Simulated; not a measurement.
# ScPd2Sn, r2SCAN: a self-consistent calculation at fixed positions

Program: an electronic-structure code (development build), plane waves with its own PAW datasets. The cell is a known structure type with other elements put in, at an estimated volume. It was generated, and needn't be a real material.

## Input

Lengths are in Å, energies in eV and positions fractional. Keys for the starting density, mixing and convergence are left out.

```yaml
crystal:
  lattice:
    - [0.0, 3.266245, 3.266245]
    - [3.266245, 0.0, 3.266245]
    - [3.266245, 3.266245, 0.0]
  atoms:
    - { symbol: Sc, position: [0.5, 0.5, 0.5] }
    - { symbol: Pd, position: [0.25, 0.25, 0.25] }
    - { symbol: Pd, position: [0.75, 0.75, 0.75] }
    - { symbol: Sn, position: [0.0, 0.0, 0.0] }
kpoints:
  mp_grid: { grid: [5, 5, 5], shift: [0.0, 0.0, 0.0] }
magnetization:
  spin_polarized: false
scf:
  occupations: { method: fermi_dirac, width: 0.0896 }
  lower_state_search: "off"
hamiltonian:
  pseudopotentials: { kind: paw }
  xc: r2scan
basis:
  ecutwfc: 500
```

## Result

- Free energy: -22154.3126 eV per cell, -5538.5781 eV per atom (its zero depends on the PAW datasets)
- Energy extrapolated to zero smearing: -22154.2838 eV per cell
- Valence electrons: 61
- k-points at the start of the run: 10
- Spin: not polarised

Electrons near each atom are the smooth valence density's integral over a sphere (radii in Å: Sc 1.40, Pd 1.40, Sn 1.40). The spheres may overlap, only waves up to 11 Å⁻¹ are summed, and the values aren't ionic charges.

| Atom | Electrons |
|---|---|
| Sc 1 | 9.56 |
| Pd 2 | 17.43 |
| Pd 3 | 17.43 |
| Sn 4 | 12.36 |

Long-wave Fourier components of the smooth valence density, as its integral over the cell times exp(-iG·r), in electrons:

| h k l | d, Å | Re | Im |
|---|---|---|---|
| 0 1 0 | 3.772 | 2.24 | 0.00 |
| 1 0 0 | 3.772 | 2.24 | 0.00 |
| 0 0 1 | 3.772 | 2.24 | 0.00 |
| 1 1 1 | 3.772 | 2.24 | 0.00 |
| 0 1 1 | 3.266 | -9.45 | 0.00 |
| 1 0 1 | 3.266 | -9.45 | 0.00 |
| 1 1 0 | 3.266 | -9.45 | 0.00 |
| 1 -1 0 | 2.310 | 29.1 | 0.00 |
| 0 1 -1 | 2.310 | 29.1 | 0.00 |
| 1 0 -1 | 2.310 | 29.1 | 0.00 |
| 1 2 1 | 2.310 | 29.1 | 0.00 |
| 2 1 1 | 2.310 | 29.1 | 0.00 |
| 1 1 2 | 2.310 | 29.1 | 0.00 |
| 0 2 1 | 1.970 | 1.14 | 0.00 |

This state isn't known to be the ground state.
